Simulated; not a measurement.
# O3LaNi, a composed functional: a self-consistent calculation at fixed positions

Program: an electronic-structure code (development build), plane waves with its own PAW datasets. The cell is a known structure type with other elements put in, at an estimated volume. It was generated, and needn't be a real material.

## Input

Lengths are in Å, energies in eV and positions fractional. Keys for the starting density, mixing and convergence are left out.

```yaml
crystal:
  lattice:
    - [3.83958, 0.0, 0.0]
    - [0.0, 3.83958, 0.0]
    - [0.0, 0.0, 3.83958]
  atoms:
    - { symbol: O, position: [0.5, 0.5, 0.0] }
    - { symbol: O, position: [0.0, 0.5, 0.5] }
    - { symbol: O, position: [0.5, 0.0, 0.5] }
    - { symbol: La, position: [0.0, 0.0, 0.0] }
    - { symbol: Ni, position: [0.5, 0.5, 0.5], spin: 2.0 }
kpoints:
  mp_grid: { grid: [5, 5, 5], shift: [0, 0, 0] }
magnetization:
  spin_polarized: true
scf:
  occupations: { method: fermi_dirac }
hamiltonian:
  pseudopotentials: { kind: paw }
  xc:
    exchange: pbe
    correlation: pbe
    exx: { coeff: 0.351, omega: 0.135 }
basis:
  ecutwfc: 420
```

## Result

- Free energy: -13799.2109 eV per cell, -2759.8422 eV per atom (its zero depends on the PAW datasets)
- Energy extrapolated to zero smearing: -13799.1985 eV per cell
- Valence electrons: 47
- k-points at the start of the run: 10
- Spin: collinear
- Total spin moment of the cell: about -1.0 μB

Electrons near each atom are the smooth valence density's integral over a sphere (radii in Å: O 0.95, La 1.40, Ni 1.38). The spheres may overlap, only waves up to 11 Å⁻¹ are summed, and the values aren't ionic charges. The spin moments are the program's own, from other spheres that don't overlap.

| Atom | Electrons | Spin moment, μB |
|---|---|---|
| O 1 | 5.75 | 0.11 |
| O 2 | 5.75 | 0.11 |
| O 3 | 5.75 | 0.11 |
| La 4 | 7.95 | -0.01 |
| Ni 5 | 18.67 | -1.29 |

Long-wave Fourier components of the smooth valence density, as its integral over the cell times exp(-iG·r), in electrons:

| h k l | d, Å | Re | Im |
|---|---|---|---|
| 0 0 1 | 3.840 | -14.3 | 0.00 |
| 0 1 0 | 3.840 | -14.3 | 0.00 |
| 1 0 0 | 3.840 | -14.3 | 0.00 |
| 0 1 1 | 2.715 | 11.8 | 0.00 |
| 0 1 -1 | 2.715 | 11.8 | 0.00 |
| 1 0 1 | 2.715 | 11.8 | 0.00 |
| 1 0 -1 | 2.715 | 11.8 | 0.00 |
| 1 1 0 | 2.715 | 11.8 | 0.00 |
| 1 -1 0 | 2.715 | 11.8 | 0.00 |
| 1 1 1 | 2.217 | 1.16 | 0.00 |
| 1 1 -1 | 2.217 | 1.16 | 0.00 |
| 1 -1 1 | 2.217 | 1.16 | 0.00 |
| 1 -1 -1 | 2.217 | 1.16 | 0.00 |
| 0 0 2 | 1.920 | 19.8 | 0.00 |

This state isn't known to be the ground state.
